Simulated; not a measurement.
# NNaO3, r2SCAN: a self-consistent calculation at fixed positions

Program: an electronic-structure code (development build), plane waves with its own PAW datasets. The cell is a known structure type with other elements put in, at an estimated volume. It was generated, and needn't be a real material.

## Input

Lengths are in Å, energies in eV and positions fractional. Keys for the starting density, mixing and convergence are left out.

```yaml
crystal:
  lattice:
    - [3.682195, 0.0, 0.0]
    - [0.0, 3.682195, 0.0]
    - [0.0, 0.0, 3.682195]
  atoms:
    - { symbol: "N", position: [0.5, 0.5, 0.5] }
    - { symbol: Na, position: [0.0, 0.0, 0.0] }
    - { symbol: O, position: [0.5, 0.5, 0.0] }
    - { symbol: O, position: [0.0, 0.5, 0.5] }
    - { symbol: O, position: [0.5, 0.0, 0.5] }
kpoints:
  mp_grid: { grid: [5, 5, 5], shift: [0.0, 0.0, 0.0] }
magnetization:
  spin_polarized: false
scf:
  occupations: { method: fermi_dirac, width: 0.0284 }
  lower_state_search: "off"
hamiltonian:
  pseudopotentials: { kind: paw }
  xc: r2scan
basis:
  ecutwfc: 500
```

## Result

- Free energy: -3566.3589 eV per cell, -713.2718 eV per atom (its zero depends on the PAW datasets)
- Energy extrapolated to zero smearing: -3566.3494 eV per cell
- Valence electrons: 32
- k-points at the start of the run: 10
- Spin: not polarised

Electrons near each atom are the smooth valence density's integral over a sphere (radii in Å: N 1.02, Na 1.40, O 0.95). The spheres may overlap, only waves up to 11 Å⁻¹ are summed, and the values aren't ionic charges.

| Atom | Electrons |
|---|---|
| N 1 | 4.32 |
| Na 2 | 8.28 |
| O 3 | 5.35 |
| O 4 | 5.35 |
| O 5 | 5.35 |

Long-wave Fourier components of the smooth valence density, as its integral over the cell times exp(-iG·r), in electrons:

| h k l | d, Å | Re | Im |
|---|---|---|---|
| 0 0 1 | 3.682 | -1.10 | 0.00 |
| 0 1 0 | 3.682 | -1.10 | 0.00 |
| 1 0 0 | 3.682 | -1.10 | 0.00 |
| 0 1 1 | 2.604 | 4.91 | 0.00 |
| 0 1 -1 | 2.604 | 4.91 | 0.00 |
| 1 0 1 | 2.604 | 4.91 | 0.00 |
| 1 0 -1 | 2.604 | 4.91 | 0.00 |
| 1 1 0 | 2.604 | 4.91 | 0.00 |
| 1 -1 0 | 2.604 | 4.91 | 0.00 |
| 1 1 1 | 2.126 | 13.0 | 0.00 |
| 1 1 -1 | 2.126 | 13.0 | 0.00 |
| 1 -1 1 | 2.126 | 13.0 | 0.00 |
| 1 -1 -1 | 2.126 | 13.0 | 0.00 |
| 0 0 2 | 1.841 | 14.3 | 0.00 |

This state isn't known to be the ground state.
